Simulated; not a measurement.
# Th2Rh6, PBE: a self-consistent calculation at fixed positions

Program: an electronic-structure code (development build), plane waves with its own PAW datasets. The cell is a known structure type with other elements put in, at an estimated volume. It was generated, and needn't be a real material.

## Input

Lengths are in Å, energies in eV and positions fractional. Keys for the starting density, mixing and convergence are left out.

```yaml
crystal:
  lattice:
    - [5.868513, 0.0, 0.0]
    - [-2.934257, 5.082285, 0.0]
    - [0.0, 0.0, 4.681466]
  atoms:
    - { symbol: Th, position: [0.3333, 0.6667, 0.25] }
    - { symbol: Th, position: [0.6666, 0.3333, 0.75] }
    - { symbol: Rh, position: [0.833, 0.666, 0.25] }
    - { symbol: Rh, position: [0.167, 0.833, 0.75] }
    - { symbol: Rh, position: [0.334, 0.167, 0.25] }
    - { symbol: Rh, position: [0.167, 0.334, 0.75] }
    - { symbol: Rh, position: [0.833, 0.167, 0.25] }
    - { symbol: Rh, position: [0.666, 0.833, 0.75] }
kpoints:
  mp_grid: { grid: [4, 4, 4], shift: [0.0, 0.0, 0.0] }
magnetization:
  spin_polarized: false
scf:
  occupations: { method: fermi_dirac }
  lower_state_search: "off"
hamiltonian:
  pseudopotentials: { kind: paw }
  xc: pbe
basis:
  ecutwfc: 420
```

## Result

- Free energy: -64889.7507 eV per cell, -8111.2188 eV per atom (its zero depends on the PAW datasets)
- Energy extrapolated to zero smearing: -64889.6180 eV per cell
- Valence electrons: 126
- k-points at the start of the run: 21
- Spin: not polarised

Electrons near each atom are the smooth valence density's integral over a sphere (radii in Å: Th 1.40, Rh 1.40). The spheres may overlap, only waves up to 11 Å⁻¹ are summed, and the values aren't ionic charges.

| Atom | Electrons |
|---|---|
| Th 1 | 8.85 |
| Th 2 | 8.85 |
| Rh 3 | 16.32 |
| Rh 4 | 16.32 |
| Rh 5 | 16.32 |
| Rh 6 | 16.32 |
| Rh 7 | 16.32 |
| Rh 8 | 16.32 |

Long-wave Fourier components of the smooth valence density, as the integral over the cell of the density times exp(-iG·r), in electrons:

| h k l | d, Å | Re | Im |
|---|---|---|---|
| 0 1 0 | 5.082 | 6.22 | 0.00 |
| 1 0 0 | 5.082 | 6.22 | 0.00 |
| 1 -1 0 | 5.082 | 6.22 | 0.00 |
| 0 1 1 | 3.443 | -12.1 | 0.00 |
| 0 1 -1 | 3.443 | 12.1 | 0.00 |
| 1 0 1 | 3.443 | 12.1 | 0.00 |
| 1 0 -1 | 3.443 | -12.1 | 0.00 |
| 1 -1 1 | 3.443 | -12.1 | 0.00 |
| 1 -1 -1 | 3.443 | 12.1 | 0.00 |
| 1 1 0 | 2.934 | -13.6 | 0.00 |
| 1 -2 0 | 2.934 | -13.6 | 0.00 |
| 2 -1 0 | 2.934 | -13.6 | 0.00 |
| 0 2 0 | 2.541 | -29.9 | 0.00 |
| 2 0 0 | 2.541 | -29.9 | 0.00 |

This state isn't known to be the ground state.
